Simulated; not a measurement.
# Sb3V2Ru, a composed functional: a self-consistent calculation at fixed positions

Program: an electronic-structure code (development build), plane waves with its own PAW datasets. The cell is a known structure type with other elements put in, at an estimated volume. It was generated, and needn't be a real material.

## Input

Lengths are in Å, energies in eV and positions fractional. Keys for the starting density, mixing and convergence are left out.

```yaml
crystal:
  lattice:
    - [3.927359, 0.0, 0.0]
    - [0.0, 3.927359, 0.0]
    - [0.0, 0.0, 8.652341]
  atoms:
    - { symbol: Sb, position: [0.0, 0.5, 0.3835] }
    - { symbol: Sb, position: [0.5, 0.0, 0.6165] }
    - { symbol: V, position: [0.0, 0.5, 0.7315] }
    - { symbol: V, position: [0.5, 0.0, 0.2685] }
    - { symbol: Sb, position: [0.5, 0.5, 0.0] }
    - { symbol: Ru, position: [0.0, 0.0, 0.0] }
kpoints:
  mp_grid: { grid: [3, 3, 1], shift: [0, 0, 0] }
magnetization:
  spin_polarized: false
scf:
  occupations: { method: fermi_dirac }
hamiltonian:
  pseudopotentials: { kind: paw }
  xc:
    exchange: hjs_pbesol
    correlation: pbesol
    exx: { coeff: 0.289, omega: 0.167 }
basis:
  ecutwfc: 420
```

## Result

The hybrid ran on the mesh above. Its free energy and density were then corrected to a 5×5×2 mesh, by adding the change that a PBEsol run showed between the two meshes.

- Free energy: -30931.5009 eV per cell, -5155.2502 eV per atom (its zero depends on the PAW datasets)
- Valence electrons: 87
- k-points at the start of the run: 3
- Spin: not polarised

Electrons near each atom are the smooth valence density's integral over a sphere (radii in Å: Sb 1.40, V 1.40, Ru 1.40). The spheres may overlap, only waves up to 11 Å⁻¹ are summed, and the values aren't ionic charges.

| Atom | Electrons |
|---|---|
| Sb 1 | 13.03 |
| Sb 2 | 13.03 |
| V 3 | 11.73 |
| V 4 | 11.73 |
| Sb 5 | 13.17 |
| Ru 6 | 14.96 |

Long-wave Fourier components of the smooth valence density, as its integral over the cell times exp(-iG·r), in electrons:

| h k l | d, Å | Re | Im |
|---|---|---|---|
| 0 0 1 | 8.652 | 5.40 | 0.00 |
| 0 0 2 | 4.326 | 6.32 | 0.00 |
| 0 1 0 | 3.927 | 1.14 | 0.00 |
| 1 0 0 | 3.927 | 1.14 | 0.00 |
| 0 1 1 | 3.576 | 1.04 | -4.83 |
| 0 1 -1 | 3.576 | 1.04 | 4.83 |
| 1 0 1 | 3.576 | 1.04 | 4.83 |
| 1 0 -1 | 3.576 | 1.04 | -4.83 |
| 0 1 2 | 2.908 | 0.74 | -13.4 |
| 0 1 -2 | 2.908 | 0.74 | 13.4 |
| 1 0 2 | 2.908 | 0.74 | 13.4 |
| 1 0 -2 | 2.908 | 0.74 | -13.4 |
| 0 0 3 | 2.884 | 33.3 | 0.00 |
| 1 1 0 | 2.777 | -14.8 | 0.00 |

This state isn't known to be the ground state.
